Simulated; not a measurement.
# Sr2Cu3S2O2, a composed functional: a self-consistent calculation at fixed positions

Program: an electronic-structure code (development build), plane waves with its own PAW datasets. The cell is a crystal's, with a point defect. It was generated, and needn't be a real material.

## Input

Lengths are in Å, energies in eV and positions fractional. Keys for the starting density, mixing and convergence are left out.

```yaml
crystal:
  lattice:
    - [0.074477, 3.907037, 0.116322]
    - [4.038689, 0.074477, -0.050216]
    - [2.173269, 1.720465, -9.155947]
  atoms:
    - { symbol: Sr, position: [0.574866, 0.573109, 0.81604] }
    - { symbol: Sr, position: [0.461041, 0.463483, 0.151855] }
    - { symbol: Cu, position: [0.020455, 0.936684, 0.013303] }
    - { symbol: Cu, position: [0.22756, 0.14062, 0.675224] }
    - { symbol: S, position: [0.774775, 0.824943, 0.357708] }
    - { symbol: S, position: [0.282094, 0.688585, 0.502261] }
    - { symbol: Cu, position: [0.779486, 0.25372, 0.475638] }
    - { symbol: O, position: [0.980163, 0.496522, 0.976717] }
    - { symbol: O, position: [0.51161, 0.929143, 0.003746] }
kpoints:
  mp_grid: { grid: [5, 5, 2], shift: [0.0, 0.5, 0.0] }
magnetization:
  spin_polarized: false
scf:
  occupations: { method: fermi_dirac, width: 0.0113 }
  lower_state_search: "off"
hamiltonian:
  pseudopotentials: { kind: paw }
  xc:
    exchange: { pbe: { weight: 1.0, kappa: 1.266, mu: 0.1784 } }
    correlation: pbe
basis:
  ecutwfc: 420
```

## Result

- Free energy: -29798.9605 eV per cell, -3310.9956 eV per atom (its zero depends on the PAW datasets)
- Energy extrapolated to zero smearing: -29798.9597 eV per cell
- Valence electrons: 101
- k-points at the start of the run: 26
- Spin: not polarised

Electrons near each atom are the smooth valence density's integral over a sphere (radii in Å: Sr 1.40, Cu 1.40, S 1.32, O 0.95). The spheres may overlap, only waves up to 11 Å⁻¹ are summed, and the values aren't ionic charges.

| Atom | Electrons |
|---|---|
| Sr 1 | 8.18 |
| Sr 2 | 8.37 |
| Cu 3 | 19.07 |
| Cu 4 | 18.43 |
| S 5 | 5.49 |
| S 6 | 5.35 |
| Cu 7 | 18.59 |
| O 8 | 5.67 |
| O 9 | 5.75 |

Long-wave Fourier components of the smooth valence density, as its integral over the cell times exp(-iG·r), in electrons:

| h k l | d, Å | Re | Im |
|---|---|---|---|
| 0 0 1 | 9.175 | 3.40 | 9.51 |
| 0 0 2 | 4.587 | 29.5 | -7.45 |
| 0 1 1 | 3.964 | 12.9 | 30.3 |
| 0 1 0 | 3.919 | 13.0 | -12.3 |
| 1 0 0 | 3.862 | 9.56 | 0.21 |
| 1 0 1 | 3.769 | 21.9 | -7.29 |
| 0 1 2 | 3.411 | 1.54 | -7.86 |
| 1 0 -1 | 3.381 | -8.17 | -8.23 |
| 0 1 -1 | 3.328 | -2.88 | 18.5 |
| 1 0 2 | 3.203 | -2.81 | 17.3 |
| 0 0 3 | 3.058 | 14.9 | -14.8 |
| 1 1 1 | 2.860 | 13.3 | -3.99 |
| 1 0 -2 | 2.756 | 38.4 | 16.9 |
| 0 1 3 | 2.752 | 25.3 | 3.04 |

This state isn't known to be the ground state.
